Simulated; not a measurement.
# NdPd3B, LDA with spin-orbit coupling: a self-consistent calculation at fixed positions

Program: an electronic-structure code (development build), plane waves with its own PAW datasets. The cell is a crystal's, with a point defect. It was generated, and needn't be a real material.

## Input

Lengths are in Å, energies in eV and positions fractional. Keys for the starting density, mixing and convergence are left out.

```yaml
crystal:
  lattice:
    - [4.272709, -0.033907, 0.083917]
    - [-0.033907, 4.20733, 0.046965]
    - [0.083917, 0.046965, 4.250398]
  atoms:
    - { symbol: Nd, position: [0.001849, 0.004222, 0.002877], spin: 3, spin_axis: [0.01974, 0.01105, 0.99974] }
    - { symbol: Pd, position: [0.003563, 0.513191, 0.501976], spin: 1, spin_axis: [0.01974, 0.01105, 0.99974] }
    - { symbol: Pd, position: [0.489087, 0.010975, 0.496655], spin: 1, spin_axis: [0.01974, 0.01105, 0.99974] }
    - { symbol: Pd, position: [0.512601, 0.500633, 0.994662], spin: 1, spin_axis: [0.01974, 0.01105, 0.99974] }
    - { symbol: B, position: [0.50912, 0.509627, 0.493148] }
kpoints:
  mp_grid: { grid: [4, 4, 4], shift: [0.0, 0.5, 0.5] }
magnetization:
  noncollinear: true
  spin_orbit: true
scf:
  occupations: { method: methfessel_paxton, width: 0.125 }
hamiltonian:
  pseudopotentials: { kind: paw_fr }
  xc: lda
basis:
  ecutwfc: 420
```

## Result

- Free energy: -27842.7273 eV per cell, -5568.5455 eV per atom (its zero depends on the PAW datasets)
- Energy extrapolated to zero smearing: -27842.7283 eV per cell
- Valence electrons: 71
- k-points at the start of the run: 64
- Spin: spinor wavefunctions
- Total spin moment of the cell: about (-2.9, 0.0, 0.9) μB

Electrons near each atom are the smooth valence density's integral over a sphere (radii in Å: Nd 1.40, Pd 1.40, B 1.15). The spheres may overlap, only waves up to 11 Å⁻¹ are summed, and the values aren't ionic charges. The spin moments are the program's own, under a smooth weight round each atom that overlaps its neighbours', so an atom can show some of a neighbour's spin and they needn't add up to the total.

| Atom | Electrons | Spin moment (x, y, z), μB |
|---|---|---|
| Nd 1 | 11.66 | -2.78, 0.02, 0.86 |
| Pd 2 | 17.56 | 0.03, 0.00, -0.01 |
| Pd 3 | 17.59 | 0.03, 0.00, -0.01 |
| Pd 4 | 17.57 | 0.02, 0.00, -0.01 |
| B 5 | 3.22 | 0.04, 0.00, -0.01 |

Long-wave Fourier components of the smooth valence density, as its integral over the cell times exp(-iG·r), in electrons:

| h k l | d, Å | Re | Im |
|---|---|---|---|
| 1 0 0 | 4.270 | -7.01 | -0.16 |
| 0 0 1 | 4.247 | -7.09 | 0.10 |
| 0 1 0 | 4.206 | -7.06 | 0.13 |
| 1 0 1 | 3.073 | -3.74 | 1.80 |
| 0 1 1 | 3.023 | -3.77 | -1.22 |
| 1 -1 0 | 3.022 | -3.63 | -3.11 |
| 1 1 0 | 2.972 | -3.74 | -0.15 |
| 0 1 -1 | 2.955 | -3.74 | 0.46 |
| 1 0 -1 | 2.953 | -3.71 | 1.86 |
| 1 1 1 | 2.486 | 33.2 | -1.64 |
| 1 -1 1 | 2.476 | 33.0 | 1.54 |
| 1 -1 -1 | 2.449 | 32.6 | 0.98 |
| 1 1 -1 | 2.386 | 31.6 | -2.10 |
| 2 0 0 | 2.135 | 28.4 | -0.69 |

This state isn't known to be the ground state. An open f shell has many self-consistent states, and a run often ends in a higher one.
